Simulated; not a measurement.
# Cu3NbS4, r2SCAN: a self-consistent calculation at fixed positions

Program: an electronic-structure code (development build), plane waves with its own PAW datasets. The cell is strained, with displaced atoms. It was generated, and needn't be a real material.

## Input

Lengths are in Å, energies in eV and positions fractional. Keys for the starting density, mixing and convergence are left out.

```yaml
crystal:
  lattice:
    - [5.606011, -0.124542, -0.074938]
    - [-0.124542, 5.339085, -0.106301]
    - [-0.074938, -0.106301, 5.53681]
  atoms:
    - { symbol: Cu, position: [0.493866, 0.058167, 0.979249] }
    - { symbol: Cu, position: [0.951117, 0.488861, 0.003564] }
    - { symbol: Cu, position: [0.98638, 0.933917, 0.526151] }
    - { symbol: Nb, position: [0.009905, 0.946668, 0.985063] }
    - { symbol: S, position: [0.263722, 0.248684, 0.216517] }
    - { symbol: S, position: [0.249717, 0.76284, 0.764771] }
    - { symbol: S, position: [0.754668, 0.706913, 0.220197] }
    - { symbol: S, position: [0.764053, 0.21284, 0.768308] }
kpoints:
  mp_grid: { grid: [3, 4, 3], shift: [0.5, 0.5, 0.5] }
magnetization:
  spin_polarized: false
scf:
  occupations: { method: fermi_dirac }
  lower_state_search: "off"
hamiltonian:
  pseudopotentials: { kind: paw }
  xc: r2scan
basis:
  ecutwfc: 500
```

## Result

- Free energy: -28084.4173 eV per cell, -3510.5522 eV per atom (its zero depends on the PAW datasets)
- Energy extrapolated to zero smearing: -28084.4172 eV per cell
- Valence electrons: 94
- k-points at the start of the run: 18
- Spin: not polarised

Electrons near each atom are the smooth valence density's integral over a sphere (radii in Å: Cu 1.40, Nb 1.40, S 1.32). The spheres may overlap, only waves up to 11 Å⁻¹ are summed, and the values aren't ionic charges.

| Atom | Electrons |
|---|---|
| Cu 1 | 19.05 |
| Cu 2 | 19.21 |
| Cu 3 | 18.71 |
| Nb 4 | 11.95 |
| S 5 | 5.44 |
| S 6 | 5.74 |
| S 7 | 5.63 |
| S 8 | 5.70 |

Long-wave Fourier components of the smooth valence density, as the integral over the cell of the density times exp(-iG·r), in electrons:

| h k l | d, Å | Re | Im |
|---|---|---|---|
| 1 0 0 | 5.600 | 27.1 | 5.41 |
| 0 0 1 | 5.532 | 30.6 | 5.78 |
| 0 1 0 | 5.332 | 24.5 | 2.86 |
| 1 0 -1 | 3.992 | -7.88 | 0.77 |
| 1 -1 0 | 3.954 | -7.17 | -19.3 |
| 0 1 -1 | 3.918 | -6.76 | -18.2 |
| 1 0 1 | 3.881 | -7.77 | 3.90 |
| 1 1 0 | 3.775 | -7.79 | 8.83 |
| 0 1 1 | 3.764 | -8.43 | -3.01 |
| 1 -1 1 | 3.232 | -35.0 | -17.4 |
| 1 -1 -1 | 3.202 | -34.9 | 2.10 |
| 1 1 -1 | 3.189 | -31.7 | -18.6 |
| 1 1 1 | 3.052 | -36.7 | 5.98 |
| 2 0 0 | 2.800 | 36.6 | 11.8 |

This state isn't known to be the ground state.
